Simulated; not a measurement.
# Ta2P2, PBEsol: a self-consistent calculation at fixed positions

Program: an electronic-structure code (development build), plane waves with its own PAW datasets. The cell matches entry 9008974 of the Crystallography Open Database, at 0.989 times its volume per atom.

## Input

Lengths are in Å, energies in eV and positions fractional. Keys for the starting density, mixing and convergence are left out.

```yaml
crystal:
  lattice:
    - [-1.65898354, 1.65898354, 5.67442119]
    - [1.65898354, -1.65898354, 5.67442119]
    - [1.65898354, 1.65898354, -5.67442119]
  atoms:
    - { symbol: Ta, position: [0.0, 0.0, 0.0] }
    - { symbol: Ta, position: [0.75, 0.25, 0.5] }
    - { symbol: P, position: [0.5, 0.5, 0.0] }
    - { symbol: P, position: [0.25, 0.75, 0.5] }
kpoints:
  mp_grid: { grid: [6, 6, 8], shift: [0.0, 0.0, 0.0] }
magnetization:
  spin_polarized: false
scf:
  occupations: { method: fermi_dirac, width: 0.0438 }
  lower_state_search: "off"
hamiltonian:
  pseudopotentials: { kind: paw }
  xc: pbesol
basis:
  ecutwfc: 420
```

## Result

- Free energy: -21093.6509 eV per cell, -5273.4127 eV per atom (its zero depends on the PAW datasets)
- Energy extrapolated to zero smearing: -21093.6442 eV per cell
- Valence electrons: 36
- k-points at the start of the run: 89
- Spin: not polarised

Electrons near each atom are the smooth valence density's integral over a sphere (radii in Å: Ta 1.40, P 1.39). The spheres may overlap, only waves up to 11 Å⁻¹ are summed, and the values aren't ionic charges.

| Atom | Electrons |
|---|---|
| Ta 1 | 11.61 |
| Ta 2 | 11.61 |
| P 3 | 5.25 |
| P 4 | 5.25 |

Long-wave Fourier components of the smooth valence density, as its integral over the cell times exp(-iG·r), in electrons:

| h k l | d, Å | Re | Im |
|---|---|---|---|
| 0 1 0 | 3.185 | 5.04 | -5.04 |
| 0 1 -1 | 3.185 | 5.04 | 5.04 |
| 1 0 0 | 3.185 | 5.04 | 5.04 |
| 1 0 -1 | 3.185 | 5.04 | -5.04 |
| 2 2 -2 | 2.837 | 15.5 | 0.00 |
| 1 2 -2 | 2.494 | 4.02 | -4.02 |
| 1 2 -1 | 2.494 | 4.02 | 4.02 |
| 2 1 -2 | 2.494 | 4.02 | 4.02 |
| 2 1 -1 | 2.494 | 4.02 | -4.02 |
| 0 2 -1 | 2.168 | 9.12 | 0.00 |
| 1 1 0 | 2.168 | 9.11 | 0.00 |
| 1 1 -2 | 2.168 | 9.12 | 0.00 |
| 2 0 -1 | 2.168 | 9.12 | 0.00 |
| 2 3 -3 | 1.873 | 2.78 | 2.78 |

This state isn't known to be the ground state.
